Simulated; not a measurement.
# Bi3Ag, r2SCAN: a self-consistent calculation at fixed positions

Program: an electronic-structure code (development build), plane waves with its own PAW datasets. The cell is a known structure type with other elements put in, then strained and with its atoms displaced. It was generated, and needn't be a real material.

## Input

Lengths are in Å, energies in eV and positions fractional. Keys for the starting density, mixing and convergence are left out.

```yaml
crystal:
  lattice:
    - [4.728036, 0.001805, -0.006173]
    - [0.001805, 4.749009, 0.023007]
    - [-0.006173, 0.023007, 4.830103]
  atoms:
    - { symbol: Bi, position: [0.024539, 0.511398, 0.505493] }
    - { symbol: Bi, position: [0.517615, 0.997141, 0.533647] }
    - { symbol: Bi, position: [0.485718, 0.487785, 0.011452] }
    - { symbol: Ag, position: [0.014313, 0.046393, 0.026294] }
kpoints:
  mp_grid: { grid: [4, 4, 4], shift: [0.5, 0.0, 0.0] }
magnetization:
  spin_polarized: false
scf:
  occupations: { method: fermi_dirac, width: 0.0156 }
  lower_state_search: "off"
hamiltonian:
  pseudopotentials: { kind: paw }
  xc: r2scan
basis:
  ecutwfc: 500
```

## Result

- Free energy: -44835.7717 eV per cell, -11208.9429 eV per atom (its zero depends on the PAW datasets)
- Energy extrapolated to zero smearing: -44835.7678 eV per cell
- Valence electrons: 64
- k-points at the start of the run: 32
- Spin: not polarised

Electrons near each atom are the smooth valence density's integral over a sphere (radii in Å: Bi 1.40, Ag 1.40). The spheres may overlap, only waves up to 11 Å⁻¹ are summed, and the values aren't ionic charges.

| Atom | Electrons |
|---|---|
| Bi 1 | 12.81 |
| Bi 2 | 12.80 |
| Bi 3 | 12.81 |
| Ag 4 | 17.93 |

Long-wave Fourier components of the smooth valence density, as its integral over the cell times exp(-iG·r), in electrons:

| h k l | d, Å | Re | Im |
|---|---|---|---|
| 0 0 1 | 4.830 | 4.66 | -0.68 |
| 0 1 0 | 4.749 | 4.05 | -4.44 |
| 1 0 0 | 4.728 | 4.57 | -2.92 |
| 0 1 1 | 3.403 | 3.53 | -5.35 |
| 1 0 -1 | 3.383 | 4.89 | 1.55 |
| 1 0 1 | 3.374 | 4.06 | -4.77 |
| 0 1 -1 | 3.370 | 5.02 | -5.40 |
| 1 1 0 | 3.352 | 3.96 | -0.84 |
| 1 -1 0 | 3.349 | 4.63 | 4.71 |
| 1 -1 -1 | 2.763 | 32.5 | 5.13 |
| 1 1 1 | 2.760 | 31.0 | -9.50 |
| 1 1 -1 | 2.747 | 32.5 | -1.38 |
| 1 -1 1 | 2.741 | 32.6 | -3.17 |
| 0 0 2 | 2.415 | 27.3 | -7.12 |

This state isn't known to be the ground state.
